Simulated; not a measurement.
# Mg3Tl3Gd3, r2SCAN: a self-consistent calculation at fixed positions

Program: an electronic-structure code (development build), plane waves with its own PAW datasets. The cell is a known structure type with other elements put in, at an estimated volume. It was generated, and needn't be a real material.

## Input

Lengths are in Å, energies in eV and positions fractional. Keys for the starting density, mixing and convergence are left out.

```yaml
crystal:
  lattice:
    - [3.81817123, 6.61326287, 0.0]
    - [-3.81817123, 6.61326287, 0.0]
    - [0.0, 0.0, 4.67344895]
  atoms:
    - { symbol: Mg, position: [0.7561, 0.2439, 0.5] }
    - { symbol: Mg, position: [0.2439, 0.0, 0.5] }
    - { symbol: Mg, position: [0.0, 0.7561, 0.5] }
    - { symbol: Tl, position: [0.0, 0.0, 0.0] }
    - { symbol: Tl, position: [0.6667, 0.6666, 0.5] }
    - { symbol: Tl, position: [0.3333, 0.3334, 0.5] }
    - { symbol: Gd, position: [0.42431, 0.57569, 0.0] }
    - { symbol: Gd, position: [0.57569, 0.0, 0.0] }
    - { symbol: Gd, position: [0.0, 0.42431, 0.0] }
kpoints:
  mp_grid: { grid: [3, 3, 4], shift: [0.0, 0.0, 0.0] }
magnetization:
  spin_polarized: false
scf:
  occupations: { method: fermi_dirac }
  lower_state_search: standard
hamiltonian:
  pseudopotentials: { kind: paw }
  xc: r2scan
basis:
  ecutwfc: 500
```

## Result

- Free energy: -68173.7055 eV per cell, -7574.8562 eV per atom (its zero depends on the PAW datasets)
- Energy extrapolated to zero smearing: -68173.4686 eV per cell
- Valence electrons: 123
- k-points at the start of the run: 19 (the crystal's symmetry wasn't imposed)
- Spin: not polarised

Electrons near each atom are the smooth valence density's integral over a sphere (radii in Å: Mg 1.40, Tl 1.40, Gd 1.40). The spheres may overlap, only waves up to 11 Å⁻¹ are summed, and the values aren't ionic charges.

| Atom | Electrons |
|---|---|
| Mg 1 | 8.91 |
| Mg 2 | 8.91 |
| Mg 3 | 8.91 |
| Tl 4 | 11.50 |
| Tl 5 | 11.52 |
| Tl 6 | 11.52 |
| Gd 7 | 15.78 |
| Gd 8 | 15.79 |
| Gd 9 | 15.78 |

Long-wave Fourier components of the smooth valence density, as the integral over the cell of the density times exp(-iG·r), in electrons:

| h k l | d, Å | Re | Im |
|---|---|---|---|
| 0 1 0 | 6.613 | -2.48 | 0.00 |
| 1 0 0 | 6.613 | -2.47 | 0.00 |
| 1 1 0 | 6.613 | -2.47 | 0.00 |
| 0 0 1 | 4.673 | 6.75 | 0.00 |
| 1 -1 0 | 3.818 | 3.97 | 6.61 |
| 1 2 0 | 3.818 | 3.97 | 6.61 |
| 2 1 0 | 3.818 | 3.97 | -6.61 |
| 0 1 1 | 3.817 | -0.76 | 0.00 |
| 0 1 -1 | 3.817 | -0.77 | 0.00 |
| 1 0 1 | 3.817 | -0.77 | -0.01 |
| 1 0 -1 | 3.817 | -0.77 | 0.01 |
| 1 1 1 | 3.817 | -0.77 | 0.01 |
| 1 1 -1 | 3.817 | -0.77 | -0.01 |
| 0 2 0 | 3.307 | 17.1 | 0.00 |

This state isn't known to be the ground state. Spin polarisation was switched off, and a magnetic state may lie much lower.
